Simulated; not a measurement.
# Se4Rh2Ni, PBE: a self-consistent calculation at fixed positions

Program: an electronic-structure code (development build), plane waves with its own PAW datasets. The cell matches entry 4344329 of the Crystallography Open Database, at 0.973 times its volume per atom.

## Input

Lengths are in Å, energies in eV and positions fractional. Keys for the starting density, mixing and convergence are left out.

```yaml
crystal:
  lattice:
    - [0.0, 3.616178, 0.0]
    - [6.103434, -1.808089, 0.0]
    - [2.957138, 0.0, -5.478246]
  atoms:
    - { symbol: Se, position: [0.118, 0.236, 0.545] }
    - { symbol: Se, position: [0.882, 0.764, 0.455] }
    - { symbol: Se, position: [0.634, 0.268, 0.019] }
    - { symbol: Se, position: [0.366, 0.732, 0.981] }
    - { symbol: Rh, position: [0.734, 0.468, 0.288] }
    - { symbol: Rh, position: [0.266, 0.532, 0.712] }
    - { symbol: Ni, position: [0.0, 0.0, 0.0] }
kpoints:
  mp_grid: { grid: [5, 4, 4], shift: [0.5, 0.5, 0.5] }
magnetization:
  spin_polarized: false
scf:
  occupations: { method: fermi_dirac }
  lower_state_search: "off"
hamiltonian:
  pseudopotentials: { kind: paw }
  xc: pbe
basis:
  ecutwfc: 420
```

## Result

- Free energy: -40524.0264 eV per cell, -5789.1466 eV per atom (its zero depends on the PAW datasets)
- Energy extrapolated to zero smearing: -40523.9589 eV per cell
- Valence electrons: 116
- k-points at the start of the run: 40
- Spin: not polarised

Electrons near each atom are the smooth valence density's integral over a sphere (radii in Å: Se 1.40, Rh 1.40, Ni 1.38). The spheres may overlap, only waves up to 11 Å⁻¹ are summed, and the values aren't ionic charges.

| Atom | Electrons |
|---|---|
| Se 1 | 15.25 |
| Se 2 | 15.25 |
| Se 3 | 15.15 |
| Se 4 | 15.15 |
| Rh 5 | 16.56 |
| Rh 6 | 16.56 |
| Ni 7 | 17.74 |

Long-wave Fourier components of the smooth valence density, as its integral over the cell times exp(-iG·r), in electrons:

| h k l | d, Å | Re | Im |
|---|---|---|---|
| 0 0 1 | 5.478 | 10.3 | 0.00 |
| 0 1 0 | 5.371 | -12.8 | 0.00 |
| 0 1 1 | 5.293 | 16.3 | 0.00 |
| 1 0 0 | 3.427 | 13.7 | 0.00 |
| 1 -1 0 | 3.427 | 13.7 | 0.00 |
| 0 1 -1 | 3.158 | 15.5 | 0.00 |
| 1 0 1 | 3.126 | 11.5 | 0.00 |
| 1 -1 -1 | 3.126 | 11.5 | 0.00 |
| 0 1 2 | 3.110 | 17.2 | 0.00 |
| 0 2 1 | 3.051 | 18.4 | 0.00 |
| 0 0 2 | 2.739 | 32.5 | 0.00 |
| 1 0 -1 | 2.726 | -39.0 | 0.00 |
| 1 -1 1 | 2.726 | -39.0 | 0.00 |
| 0 2 0 | 2.686 | -8.63 | 0.00 |

This state isn't known to be the ground state.
